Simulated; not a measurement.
# ZrK2B2O6, PBEsol: a self-consistent calculation at fixed positions

Program: an electronic-structure code (development build), plane waves with its own PAW datasets. The cell is a slab in vacuum. It was generated, and needn't be a real material.

## Input

Lengths are in Å, energies in eV and positions fractional. Keys for the starting density, mixing and convergence are left out.

```yaml
crystal:
  lattice:
    - [5.301608, 0.0, 0.0]
    - [-2.652246, 6.055748, 0.0]
    - [0.0, 0.0, 13.480022]
  atoms:
    - { symbol: Zr, position: [0.361167, 0.828483, 0.29642] }
    - { symbol: K, position: [0.253909, 0.604226, 0.030496] }
    - { symbol: K, position: [0.078548, 0.240786, 0.224615] }
    - { symbol: B, position: [0.523084, 0.157074, 0.094187] }
    - { symbol: B, position: [0.798641, 0.703699, 0.161378] }
    - { symbol: O, position: [0.313617, 0.190721, 0.049489] }
    - { symbol: O, position: [0.495508, 0.098638, 0.198958] }
    - { symbol: O, position: [0.765679, 0.177599, 0.046914] }
    - { symbol: O, position: [0.810256, 0.749698, 0.062894] }
    - { symbol: O, position: [0.000156, 0.670145, 0.213746] }
    - { symbol: O, position: [0.554365, 0.666234, 0.212265] }
kpoints:
  mp_grid: { grid: [4, 3, 1], shift: [0.0, 0.0, 0.0] }
magnetization:
  spin_polarized: false
scf:
  occupations: { method: fermi_dirac, width: 0.0102 }
  lower_state_search: "off"
hamiltonian:
  pseudopotentials: { kind: paw }
  xc: pbesol
basis:
  ecutwfc: 420
```

## Result

- Free energy: -10834.1119 eV per cell, -984.9193 eV per atom (its zero depends on the PAW datasets)
- Energy extrapolated to zero smearing: -10834.1108 eV per cell
- Valence electrons: 72
- k-points at the start of the run: 7
- Spin: not polarised

Electrons near each atom are the smooth valence density's integral over a sphere (radii in Å: Zr 1.40, K 1.40, B 1.15, O 0.95). The spheres may overlap, only waves up to 11 Å⁻¹ are summed, and the values aren't ionic charges.

| Atom | Electrons |
|---|---|
| Zr 1 | 10.01 |
| K 2 | 7.81 |
| K 3 | 7.84 |
| B 4 | 5.05 |
| B 5 | 5.34 |
| O 6 | 5.68 |
| O 7 | 5.72 |
| O 8 | 5.63 |
| O 9 | 5.71 |
| O 10 | 5.81 |
| O 11 | 5.79 |

Long-wave Fourier components of the smooth valence density, as its integral over the cell times exp(-iG·r), in electrons:

| h k l | d, Å | Re | Im |
|---|---|---|---|
| 0 0 1 | 13.480 | 32.2 | -48.0 |
| 0 0 2 | 6.740 | -9.70 | -23.7 |
| 0 1 0 | 6.056 | 3.33 | 7.51 |
| 0 1 1 | 5.524 | 6.17 | -6.83 |
| 0 1 -1 | 5.524 | -9.30 | 0.81 |
| 1 -1 0 | 4.857 | -6.81 | 2.88 |
| 1 0 0 | 4.856 | -5.68 | -7.13 |
| 1 -1 1 | 4.569 | 2.98 | 5.28 |
| 1 -1 -1 | 4.569 | 0.70 | -5.24 |
| 1 0 1 | 4.569 | -5.38 | 5.82 |
| 1 0 -1 | 4.569 | 5.01 | -3.05 |
| 0 1 2 | 4.505 | -6.72 | -6.74 |
| 0 1 -2 | 4.505 | 0.72 | -8.40 |
| 0 0 3 | 4.493 | 3.95 | 3.45 |

This state isn't known to be the ground state.
